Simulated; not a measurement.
# SrFeTe6, r2SCAN: a self-consistent calculation at fixed positions

Program: an electronic-structure code (development build), plane waves with its own PAW datasets. The cell is a known structure type with other elements put in, then strained and with its atoms displaced. It was generated, and needn't be a real material.

## Input

Lengths are in Å, energies in eV and positions fractional. Keys for the starting density, mixing and convergence are left out.

```yaml
crystal:
  lattice:
    - [4.585197, 2.652079, 2.880434]
    - [-4.576326, 2.634781, 2.882214]
    - [-0.010546, -5.29619, 2.889911]
  atoms:
    - { symbol: Sr, position: [0.540316, 0.505438, 0.518631] }
    - { symbol: Fe, position: [0.03973, 0.00676, 0.003035] }
    - { symbol: Te, position: [0.259522, 0.885024, 0.262446] }
    - { symbol: Te, position: [0.2848, 0.261446, 0.900552] }
    - { symbol: Te, position: [0.904459, 0.320594, 0.260353] }
    - { symbol: Te, position: [0.72488, 0.128511, 0.743426] }
    - { symbol: Te, position: [0.062984, 0.701055, 0.689444] }
    - { symbol: Te, position: [0.751815, 0.66242, 0.08267] }
kpoints:
  mp_grid: { grid: [3, 3, 3], shift: [0.5, 0.0, 0.0] }
magnetization:
  spin_polarized: false
scf:
  occupations: { method: fermi_dirac }
  lower_state_search: "off"
hamiltonian:
  pseudopotentials: { kind: paw }
  xc: r2scan
basis:
  ecutwfc: 500
```

## Result

- Free energy: -50009.6723 eV per cell, -6251.2090 eV per atom (its zero depends on the PAW datasets)
- Energy extrapolated to zero smearing: -50009.5969 eV per cell
- Valence electrons: 122
- k-points at the start of the run: 14
- Spin: not polarised

Electrons near each atom are the smooth valence density's integral over a sphere (radii in Å: Sr 1.40, Fe 1.40, Te 1.40). The spheres may overlap, only waves up to 11 Å⁻¹ are summed, and the values aren't ionic charges.

| Atom | Electrons |
|---|---|
| Sr 1 | 8.09 |
| Fe 2 | 16.80 |
| Te 3 | 14.26 |
| Te 4 | 14.27 |
| Te 5 | 14.19 |
| Te 6 | 14.15 |
| Te 7 | 14.17 |
| Te 8 | 14.18 |

Long-wave Fourier components of the smooth valence density, as its integral over the cell times exp(-iG·r), in electrons:

| h k l | d, Å | Re | Im |
|---|---|---|---|
| 0 0 1 | 5.856 | 22.0 | 1.02 |
| 1 0 0 | 5.849 | 24.6 | 0.96 |
| 0 1 0 | 5.841 | 8.38 | -2.44 |
| 1 0 -1 | 4.591 | 13.1 | 0.98 |
| 1 -1 0 | 4.581 | 5.10 | -17.7 |
| 0 1 -1 | 4.576 | 7.31 | -8.33 |
| 0 1 1 | 3.802 | 20.3 | -2.63 |
| 1 0 1 | 3.798 | 11.7 | -5.35 |
| 1 1 0 | 3.796 | 14.0 | -7.73 |
| 1 -1 -1 | 3.613 | 30.4 | -8.20 |
| 1 1 -1 | 3.605 | 31.4 | -5.40 |
| 1 -1 1 | 3.603 | 25.3 | -0.99 |
| 0 0 2 | 2.928 | -10.8 | -5.17 |
| 2 0 0 | 2.925 | -11.9 | -3.38 |

This state isn't known to be the ground state.
